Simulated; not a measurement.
# Zn4Se4, PBE: a self-consistent calculation at fixed positions

Program: an electronic-structure code (development build), plane waves with its own PAW datasets. The cell is strained, with displaced atoms. It was generated, and needn't be a real material.

## Input

Lengths are in Å, energies in eV and positions fractional. Keys for the starting density, mixing and convergence are left out.

```yaml
crystal:
  lattice:
    - [-2.855104, 5.736205, 2.823781]
    - [2.886515, -2.898888, 5.740544]
    - [2.843494, 2.861011, 0.002572]
  atoms:
    - { symbol: Zn, position: [0.163183, 0.205975, 0.396394] }
    - { symbol: Zn, position: [0.107294, 0.700891, 0.916006] }
    - { symbol: Zn, position: [0.639087, 0.931711, 0.163152] }
    - { symbol: Zn, position: [0.625149, 0.417, 0.642621] }
    - { symbol: Se, position: [0.04127, 0.015387, 0.938807] }
    - { symbol: Se, position: [0.019583, 0.492013, 0.511675] }
    - { symbol: Se, position: [0.465855, 0.732499, 0.803953] }
    - { symbol: Se, position: [0.48994, 0.270936, 0.245065] }
kpoints:
  mp_grid: { grid: [3, 3, 5], shift: [0.0, 0.0, 0.5] }
magnetization:
  spin_polarized: false
scf:
  occupations: { method: gaussian, width: 0.0504 }
  lower_state_search: "off"
hamiltonian:
  pseudopotentials: { kind: paw }
  xc: pbe
basis:
  ecutwfc: 420
```

## Result

- Free energy: -35156.6468 eV per cell, -4394.5809 eV per atom (its zero depends on the PAW datasets)
- Energy extrapolated to zero smearing: -35156.6468 eV per cell
- Valence electrons: 112
- k-points at the start of the run: 23
- Spin: not polarised

Electrons near each atom are the smooth valence density's integral over a sphere (radii in Å: Zn 1.40, Se 1.40). The spheres may overlap, only waves up to 11 Å⁻¹ are summed, and the values aren't ionic charges.

| Atom | Electrons |
|---|---|
| Zn 1 | 11.63 |
| Zn 2 | 11.44 |
| Zn 3 | 11.03 |
| Zn 4 | 11.32 |
| Se 5 | 15.13 |
| Se 6 | 15.15 |
| Se 7 | 15.09 |
| Se 8 | 15.36 |

Long-wave Fourier components of the smooth valence density, as its integral over the cell times exp(-iG·r), in electrons:

| h k l | d, Å | Re | Im |
|---|---|---|---|
| 0 1 0 | 6.930 | -3.49 | -3.09 |
| 1 0 0 | 6.580 | -0.78 | -9.64 |
| 1 -1 0 | 5.278 | 2.56 | -2.66 |
| 1 1 0 | 4.388 | 1.74 | 0.63 |
| 1 0 1 | 3.863 | -0.08 | 5.69 |
| 0 0 1 | 3.850 | 3.30 | 3.25 |
| 0 2 0 | 3.465 | -4.15 | 4.09 |
| 1 -1 1 | 3.456 | 2.04 | -1.64 |
| 0 1 1 | 3.443 | 1.77 | 10.0 |
| 1 -2 0 | 3.327 | 46.9 | 35.0 |
| 1 1 1 | 3.298 | 41.2 | 32.3 |
| 0 1 -1 | 3.294 | 51.0 | 33.4 |
| 2 0 0 | 3.290 | 39.5 | -36.1 |
| 2 -1 0 | 3.208 | -2.82 | -5.96 |

This state isn't known to be the ground state.
